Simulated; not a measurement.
# LiCrGd2, r2SCAN +U: a self-consistent calculation at fixed positions

Program: an electronic-structure code (development build), plane waves with its own PAW datasets. The cell is a known structure type with other elements put in, at an estimated volume. It was generated, and needn't be a real material.

## Input

Lengths are in Å, energies in eV and positions fractional. Keys for the starting density, mixing and convergence are left out.

```yaml
crystal:
  lattice:
    - [1.8540882, 3.21136819, 0.0]
    - [-1.8540882, 3.21136819, 0.0]
    - [0.0, -2.14091212, 6.70206781]
  atoms:
    - { symbol: Li, position: [0.5, 0.5, 0.5] }
    - { symbol: Cr, position: [0.0, 0.0, 0.0], spin: 3.0 }
    - { symbol: Gd, position: [0.2655, 0.2655, 0.7965], spin: 7.0 }
    - { symbol: Gd, position: [0.7345, 0.7345, 0.2035], spin: 7.0 }
kpoints:
  mp_grid: { grid: [6, 6, 3], shift: [0.0, 0.0, 0.0] }
magnetization:
  spin_polarized: true
scf:
  occupations: { method: fermi_dirac }
hamiltonian:
  pseudopotentials: { kind: paw }
  xc: r2scan
  hubbard:
    projectors: all-electron-ortho-atomic
    sites:
      - { species: Cr, l: d, u_eff: 4.07 }
      - { species: Gd, l: f, u_eff: 2.61 }
basis:
  ecutwfc: 500
```

## Result

- Free energy: -22273.8052 eV per cell, -5568.4513 eV per atom (its zero depends on the PAW datasets)
- Energy extrapolated to zero smearing: -22273.7586 eV per cell
- Valence electrons: 53
- k-points at the start of the run: 34
- Spin: collinear
- Total spin moment of the cell: about 11.9 μB

Electrons near each atom are the smooth valence density's integral over a sphere (radii in Å: Li 1.40, Cr 1.40, Gd 1.40). The spheres may overlap, only waves up to 11 Å⁻¹ are summed, and the values aren't ionic charges. The spin moments are the program's own, from other spheres that don't overlap.

| Atom | Electrons | Spin moment, μB |
|---|---|---|
| Li 1 | 2.78 | 0.21 |
| Cr 2 | 13.94 | -3.53 |
| Gd 3 | 16.08 | 7.13 |
| Gd 4 | 16.08 | 7.13 |

Long-wave Fourier components of the smooth valence density, as its integral over the cell times exp(-iG·r), in electrons:

| h k l | d, Å | Re | Im |
|---|---|---|---|
| 0 0 1 | 6.702 | 19.3 | 0.00 |
| 0 0 2 | 3.351 | -6.85 | 0.00 |
| 0 1 0 | 3.171 | 5.81 | 0.00 |
| 1 0 0 | 3.171 | 5.81 | 0.00 |
| 1 1 -1 | 3.171 | 5.81 | 0.00 |
| 0 1 -1 | 3.059 | -9.29 | 0.00 |
| 1 0 -1 | 3.059 | -9.29 | 0.00 |
| 1 1 0 | 3.059 | -9.30 | 0.00 |
| 0 1 1 | 2.706 | 27.8 | 0.00 |
| 1 0 1 | 2.706 | 27.8 | 0.00 |
| 1 1 -2 | 2.706 | 27.8 | 0.00 |
| 0 1 -2 | 2.509 | -1.56 | 0.00 |
| 1 0 -2 | 2.509 | -1.56 | 0.00 |
| 1 1 1 | 2.509 | -1.56 | 0.00 |

This state isn't known to be the ground state.
